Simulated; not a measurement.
# CdN2Br2, a composed functional +U: a self-consistent calculation at fixed positions

Program: an electronic-structure code (development build), plane waves with its own PAW datasets. The cell is strained, with displaced atoms. It was generated, and needn't be a real material.

## Input

Lengths are in Å, energies in eV and positions fractional. Keys for the starting density, mixing and convergence are left out.

```yaml
crystal:
  lattice:
    - [4.320244, 4.336105, -0.065616]
    - [4.055966, -4.071827, 0.025961]
    - [0.019155, 0.044236, -4.211704]
  atoms:
    - { symbol: Cd, position: [0.960707, 0.985424, 0.98852] }
    - { symbol: "N", position: [0.233237, 0.779742, 0.996832] }
    - { symbol: "N", position: [0.73177, 0.20926, 0.025464] }
    - { symbol: Br, position: [0.1948, 0.225306, 0.435706] }
    - { symbol: Br, position: [0.702339, 0.782997, 0.471274] }
kpoints:
  mp_grid: { grid: [3, 3, 4], shift: [0.0, 0.0, 0.5] }
magnetization:
  spin_polarized: false
scf:
  occupations: { method: cold, width: 0.0264 }
  lower_state_search: "off"
hamiltonian:
  pseudopotentials: { kind: paw }
  xc: { exchange: { pbe: 0.35, slater: 0.65 }, correlation: lyp }
  hubbard:
    projectors: all-electron-ortho-atomic
    sites: [{ species: Cd, l: d, u_eff: 5.43 }]
basis:
  ecutwfc: 420
```

## Result

- Free energy: -14260.0011 eV per cell, -2852.0002 eV per atom (its zero depends on the PAW datasets)
- Energy extrapolated to zero smearing: -14260.0012 eV per cell
- Valence electrons: 44
- k-points at the start of the run: 18
- Spin: not polarised

Electrons near each atom are the smooth valence density's integral over a sphere (radii in Å: Cd 1.40, N 1.02, Br 1.40). The spheres may overlap, only waves up to 11 Å⁻¹ are summed, and the values aren't ionic charges.

| Atom | Electrons |
|---|---|
| Cd 1 | 19.12 |
| N 2 | 4.19 |
| N 3 | 4.29 |
| Br 4 | 5.81 |
| Br 5 | 5.80 |

Eigenvalues of the Hubbard occupation matrices (for one spin):

- Cd 1 4d: 0.94 0.99 0.99 1.00 1.00

Long-wave Fourier components of the smooth valence density, as its integral over the cell times exp(-iG·r), in electrons:

| h k l | d, Å | Re | Im |
|---|---|---|---|
| 1 0 0 | 6.120 | 17.4 | 4.42 |
| 0 1 0 | 5.747 | 21.3 | 1.60 |
| 0 0 1 | 4.211 | 15.5 | -1.97 |
| 1 -1 0 | 4.197 | 16.0 | 4.80 |
| 1 1 0 | 4.182 | 14.5 | 3.90 |
| 1 0 1 | 3.504 | 13.7 | 4.06 |
| 1 0 -1 | 3.435 | 14.1 | 2.38 |
| 0 1 -1 | 3.411 | 16.1 | 0.58 |
| 0 1 1 | 3.383 | 13.2 | 1.84 |
| 2 0 0 | 3.060 | 1.16 | 1.62 |
| 1 -1 1 | 3.004 | 2.56 | -0.31 |
| 1 1 1 | 2.979 | 22.8 | 8.69 |
| 1 1 -1 | 2.955 | 24.0 | 4.80 |
| 1 -1 -1 | 2.942 | 1.92 | -0.08 |

This state isn't known to be the ground state.
